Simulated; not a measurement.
# Co2Y2In4, LDA: a self-consistent calculation at fixed positions

Program: an electronic-structure code (development build), plane waves with its own PAW datasets. The cell is a known structure type with other elements put in, then strained and with its atoms displaced. It was generated, and needn't be a real material.

## Input

Lengths are in Å, energies in eV and positions fractional. Keys for the starting density, mixing and convergence are left out.

```yaml
crystal:
  lattice:
    - [4.389664, -0.05341, -0.007999]
    - [2.259317, -5.257414, -0.149738]
    - [0.013531, -0.204203, -7.265482]
  atoms:
    - { symbol: Co, position: [0.759734, 0.434072, 0.750844] }
    - { symbol: Co, position: [0.194459, 0.576013, 0.245762] }
    - { symbol: "Y", position: [0.082091, 0.851825, 0.752026] }
    - { symbol: "Y", position: [0.937149, 0.123629, 0.26658] }
    - { symbol: In, position: [0.362909, 0.283236, 0.96047] }
    - { symbol: In, position: [0.626231, 0.723226, 0.442798] }
    - { symbol: In, position: [0.640236, 0.725866, 0.057508] }
    - { symbol: In, position: [0.349017, 0.292747, 0.540482] }
kpoints:
  mp_grid: { grid: [5, 4, 3], shift: [0.5, 0.5, 0.0] }
magnetization:
  spin_polarized: false
scf:
  occupations: { method: gaussian, width: 0.0379 }
  lower_state_search: "off"
hamiltonian:
  pseudopotentials: { kind: paw }
  xc: lda
basis:
  ecutwfc: 420
```

## Result

- Free energy: -39447.8059 eV per cell, -4930.9757 eV per atom (its zero depends on the PAW datasets)
- Energy extrapolated to zero smearing: -39447.8019 eV per cell
- Valence electrons: 108
- k-points at the start of the run: 30
- Spin: not polarised

Electrons near each atom are the smooth valence density's integral over a sphere (radii in Å: Co 1.39, Y 1.40, In 1.40). The spheres may overlap, only waves up to 11 Å⁻¹ are summed, and the values aren't ionic charges.

| Atom | Electrons |
|---|---|
| Co 1 | 16.57 |
| Co 2 | 16.70 |
| Y 3 | 8.83 |
| Y 4 | 8.87 |
| In 5 | 11.62 |
| In 6 | 11.68 |
| In 7 | 11.67 |
| In 8 | 11.65 |

Long-wave Fourier components of the smooth valence density, as its integral over the cell times exp(-iG·r), in electrons:

| h k l | d, Å | Re | Im |
|---|---|---|---|
| 0 0 1 | 7.257 | -0.33 | -2.38 |
| 0 1 0 | 5.223 | -25.3 | 2.06 |
| 0 1 1 | 4.356 | 12.9 | -0.66 |
| 0 1 -1 | 4.131 | -13.3 | 1.89 |
| 1 1 0 | 4.082 | -3.78 | 1.13 |
| 1 0 0 | 4.011 | -5.93 | -0.76 |
| 0 0 2 | 3.628 | -11.6 | 0.78 |
| 1 1 1 | 3.595 | 12.6 | 5.40 |
| 1 0 -1 | 3.539 | 12.8 | 3.12 |
| 1 1 -1 | 3.521 | -14.4 | -2.82 |
| 1 0 1 | 3.483 | -13.6 | -2.39 |
| 0 1 2 | 3.061 | 12.2 | -1.53 |
| 0 1 -2 | 2.905 | 10.1 | -4.33 |
| 1 2 0 | 2.761 | 12.6 | -2.07 |

This state isn't known to be the ground state.
